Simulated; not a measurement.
# La2Co2O3Se2, r2SCAN +U: a self-consistent calculation at fixed positions

Program: an electronic-structure code (development build), plane waves with its own PAW datasets. The cell is a slab in vacuum. It was generated, and needn't be a real material.

## Input

Lengths are in Å, energies in eV and positions fractional. Keys for the starting density, mixing and convergence are left out.

```yaml
crystal:
  lattice:
    - [4.151755, 0.0, 0.0]
    - [-2.150741, 9.315764, 0.0]
    - [0.0, 0.0, 20.26062006]
  atoms:
    - { symbol: La, position: [0.326044, 0.65761, 0.45633728] }
    - { symbol: La, position: [0.752098, 0.454744, 0.58046694] }
    - { symbol: Co, position: [0.55018, 0.05776, 0.51560943], spin: 3.0 }
    - { symbol: Co, position: [0.026755, 0.995413, 0.41953306], spin: -3.0 }
    - { symbol: O, position: [0.287786, 0.57022, 0.57480434] }
    - { symbol: O, position: [0.751886, 0.539844, 0.46404344] }
    - { symbol: O, position: [0.489824, 0.01448, 0.42413759] }
    - { symbol: Se, position: [0.929034, 0.870852, 0.5369254] }
    - { symbol: Se, position: [0.116282, 0.243705, 0.49698892] }
kpoints:
  mp_grid: { grid: [5, 2, 1], shift: [0.5, 0.5, 0.0] }
magnetization:
  spin_polarized: true
scf:
  occupations: { method: fermi_dirac, width: 0.0358 }
hamiltonian:
  pseudopotentials: { kind: paw }
  xc: r2scan
  hubbard:
    projectors: all-electron-ortho-atomic
    sites: [{ species: Co, l: d, u_eff: 6.01 }]
efield:
  axis: 3
  dipole_correction: true
  amplitude: 0.207
basis:
  ecutwfc: 500
```

## Result

- Free energy: -35457.7687 eV per cell, -3939.7521 eV per atom (its zero depends on the PAW datasets)
- Energy extrapolated to zero smearing: -35457.7687 eV per cell
- Valence electrons: 106
- k-points at the start of the run: 5
- Spin: collinear
- Total spin moment of the cell: about 0.0 μB

Electrons near each atom are the smooth valence density's integral over a sphere (radii in Å: La 1.40, Co 1.39, O 0.95, Se 1.40). The spheres may overlap, only waves up to 11 Å⁻¹ are summed, and the values aren't ionic charges. The spin moments are the program's own, from other spheres that don't overlap.

| Atom | Electrons | Spin moment, μB |
|---|---|---|
| La 1 | 8.14 | 0.01 |
| La 2 | 8.17 | 0.00 |
| Co 3 | 16.12 | 2.50 |
| Co 4 | 16.08 | -2.48 |
| O 5 | 5.65 | 0.00 |
| O 6 | 5.64 | 0.00 |
| O 7 | 5.68 | 0.02 |
| Se 8 | 15.04 | -0.04 |
| Se 9 | 15.02 | -0.01 |

Long-wave Fourier components of the smooth valence density, as its integral over the cell times exp(-iG·r), in electrons:

| h k l | d, Å | Re | Im |
|---|---|---|---|
| 0 0 1 | 20.261 | -99.1 | -2.31 |
| 0 0 2 | 10.130 | 80.3 | 3.79 |
| 0 1 0 | 9.316 | 23.2 | -0.77 |
| 0 1 1 | 8.464 | -22.1 | -9.20 |
| 0 1 -1 | 8.464 | -22.0 | 12.0 |
| 0 1 2 | 6.857 | 19.3 | 13.7 |
| 0 1 -2 | 6.857 | 18.8 | -20.0 |
| 0 0 3 | 6.753 | -55.0 | -3.74 |
| 0 1 3 | 5.468 | -15.3 | -10.5 |
| 0 1 -3 | 5.468 | -13.9 | 22.0 |
| 0 0 4 | 5.065 | 29.7 | 1.78 |
| 0 2 0 | 4.658 | 27.9 | -6.74 |
| 0 2 1 | 4.540 | -28.2 | 2.26 |
| 0 2 -1 | 4.540 | -20.0 | 11.1 |

This state isn't known to be the ground state.
